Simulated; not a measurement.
# Ga6MnGd2, PBE: a self-consistent calculation at fixed positions

Program: an electronic-structure code (development build), plane waves with its own PAW datasets. The cell is a crystal's, with a point defect. It was generated, and needn't be a real material.

## Input

Lengths are in Å, energies in eV and positions fractional. Keys for the starting density, mixing and convergence are left out.

```yaml
crystal:
  lattice:
    - [-0.019026, 4.448398, 4.446185]
    - [4.397848, 0.009326, 4.417832]
    - [4.395538, 4.417736, 0.011636]
  atoms:
    - { symbol: Ga, position: [0.497229, 0.51536, 0.479608] }
    - { symbol: Ga, position: [0.784221, 0.223802, 0.216975] }
    - { symbol: Ga, position: [0.197238, 0.801726, 0.209673] }
    - { symbol: Mn, position: [0.213376, 0.782504, 0.77453] }
    - { symbol: Ga, position: [0.80145, 0.202703, 0.789151] }
    - { symbol: Ga, position: [0.220778, 0.221495, 0.775908] }
    - { symbol: Ga, position: [0.786656, 0.792342, 0.215062] }
    - { symbol: Gd, position: [0.23683, 0.246713, 0.246517] }
    - { symbol: Gd, position: [0.740428, 0.780364, 0.737227] }
kpoints:
  mp_grid: { grid: [4, 4, 4], shift: [0.5, 0.5, 0.5] }
magnetization:
  spin_polarized: false
scf:
  occupations: { method: fermi_dirac }
  lower_state_search: "off"
hamiltonian:
  pseudopotentials: { kind: paw }
  xc: pbe
basis:
  ecutwfc: 420
```

## Result

- Free energy: -45249.3508 eV per cell, -5027.7056 eV per atom (its zero depends on the PAW datasets)
- Energy extrapolated to zero smearing: -45248.5012 eV per cell
- Valence electrons: 129
- k-points at the start of the run: 32
- Spin: not polarised

Electrons near each atom are the smooth valence density's integral over a sphere (radii in Å: Ga 1.40, Mn 1.40, Gd 1.40). The spheres may overlap, only waves up to 11 Å⁻¹ are summed, and the values aren't ionic charges.

| Atom | Electrons |
|---|---|
| Ga 1 | 12.29 |
| Ga 2 | 12.18 |
| Ga 3 | 12.19 |
| Mn 4 | 14.36 |
| Ga 5 | 12.12 |
| Ga 6 | 12.12 |
| Ga 7 | 12.18 |
| Gd 8 | 15.89 |
| Gd 9 | 15.87 |

Long-wave Fourier components of the smooth valence density, as its integral over the cell times exp(-iG·r), in electrons:

| h k l | d, Å | Re | Im |
|---|---|---|---|
| 1 0 0 | 5.134 | 6.37 | -2.01 |
| 1 1 1 | 5.105 | 0.88 | 0.99 |
| 0 1 0 | 5.090 | 8.24 | 2.23 |
| 0 0 1 | 5.087 | 2.17 | 0.59 |
| 1 0 1 | 4.428 | 10.4 | -0.95 |
| 1 1 0 | 4.426 | 8.97 | 0.39 |
| 0 1 1 | 4.406 | 4.86 | 1.21 |
| 2 1 1 | 3.145 | 18.6 | 4.64 |
| 1 -1 0 | 3.131 | 16.0 | 3.46 |
| 1 0 -1 | 3.128 | 14.0 | 0.10 |
| 1 2 1 | 3.117 | 13.6 | 0.11 |
| 0 1 -1 | 3.116 | 17.5 | -4.45 |
| 1 1 2 | 3.116 | 14.1 | 3.08 |
| 2 0 1 | 2.680 | -13.2 | -2.47 |

This state isn't known to be the ground state.
